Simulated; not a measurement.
# Ba2Ti2O6, PBE +U: a self-consistent calculation at fixed positions

Program: an electronic-structure code (development build), plane waves with its own PAW datasets. The cell matches entry 2100859 of the Crystallography Open Database, at 1.037 times its volume per atom.

## Input

Lengths are in Å, energies in eV and positions fractional. Keys for the starting density, mixing and convergence are left out.

```yaml
crystal:
  lattice:
    - [4.04909647, 0.0, 0.0]
    - [0.0, 4.04909647, 0.0]
    - [0.0, 0.0, 8.13504156]
  atoms:
    - { symbol: Ba, position: [0.0, 0.0, 0.0] }
    - { symbol: Ba, position: [0.0, 0.0, 0.5] }
    - { symbol: Ti, position: [0.5, 0.5, 0.245] }
    - { symbol: Ti, position: [0.5, 0.5, 0.745] }
    - { symbol: O, position: [0.5, 0.5, 0.0095] }
    - { symbol: O, position: [0.5, 0.5, 0.5095] }
    - { symbol: O, position: [0.5, 0.0, 0.2585] }
    - { symbol: O, position: [0.5, 0.0, 0.7585] }
    - { symbol: O, position: [0.0, 0.5, 0.2585] }
    - { symbol: O, position: [0.0, 0.5, 0.7585] }
kpoints:
  mp_grid: { grid: [5, 5, 3], shift: [0.0, 0.0, 0.5] }
magnetization:
  spin_polarized: false
scf:
  occupations: { method: fermi_dirac }
hamiltonian:
  pseudopotentials: { kind: paw }
  xc: pbe
  hubbard:
    projectors: atomic
    sites: [{ species: Ti, l: d, u: 4.58, j: 0.57 }]
basis:
  ecutwfc: 420
```

## Result

- Free energy: -20310.0919 eV per cell, -2031.0092 eV per atom (its zero depends on the PAW datasets)
- Energy extrapolated to zero smearing: -20310.0919 eV per cell
- Valence electrons: 80
- k-points at the start of the run: 12
- Spin: not polarised

Electrons near each atom are the smooth valence density's integral over a sphere (radii in Å: Ba 1.40, Ti 1.40, O 0.95). The spheres may overlap, only waves up to 11 Å⁻¹ are summed, and the values aren't ionic charges.

| Atom | Electrons |
|---|---|
| Ba 1 | 7.42 |
| Ba 2 | 7.42 |
| Ti 3 | 11.48 |
| Ti 4 | 11.48 |
| O 5 | 5.70 |
| O 6 | 5.70 |
| O 7 | 5.69 |
| O 8 | 5.69 |
| O 9 | 5.69 |
| O 10 | 5.69 |

Eigenvalues of the Hubbard occupation matrices (for one spin):

- Ti 3 3d: 0.28 0.29 0.29 0.47 0.47
- Ti 4 3d: 0.28 0.29 0.29 0.47 0.47

Long-wave Fourier components of the smooth valence density, as its integral over the cell times exp(-iG·r), in electrons:

| h k l | d, Å | Re | Im |
|---|---|---|---|
| 0 0 2 | 4.067 | -16.9 | -0.14 |
| 0 1 0 | 4.049 | -17.0 | 0.00 |
| 1 0 0 | 4.049 | -17.0 | 0.00 |
| 0 1 2 | 2.870 | 11.3 | 1.96 |
| 0 1 -2 | 2.870 | 11.3 | -1.96 |
| 1 0 2 | 2.870 | 11.3 | 1.96 |
| 1 0 -2 | 2.870 | 11.3 | -1.96 |
| 1 1 0 | 2.863 | 11.2 | 0.00 |
| 1 -1 0 | 2.863 | 11.2 | 0.00 |
| 1 1 2 | 2.341 | 14.3 | -3.21 |
| 1 1 -2 | 2.341 | 14.3 | 3.21 |
| 1 -1 2 | 2.341 | 14.3 | -3.21 |
| 1 -1 -2 | 2.341 | 14.3 | 3.21 |
| 0 0 4 | 2.034 | 29.8 | -2.94 |

This state isn't known to be the ground state.
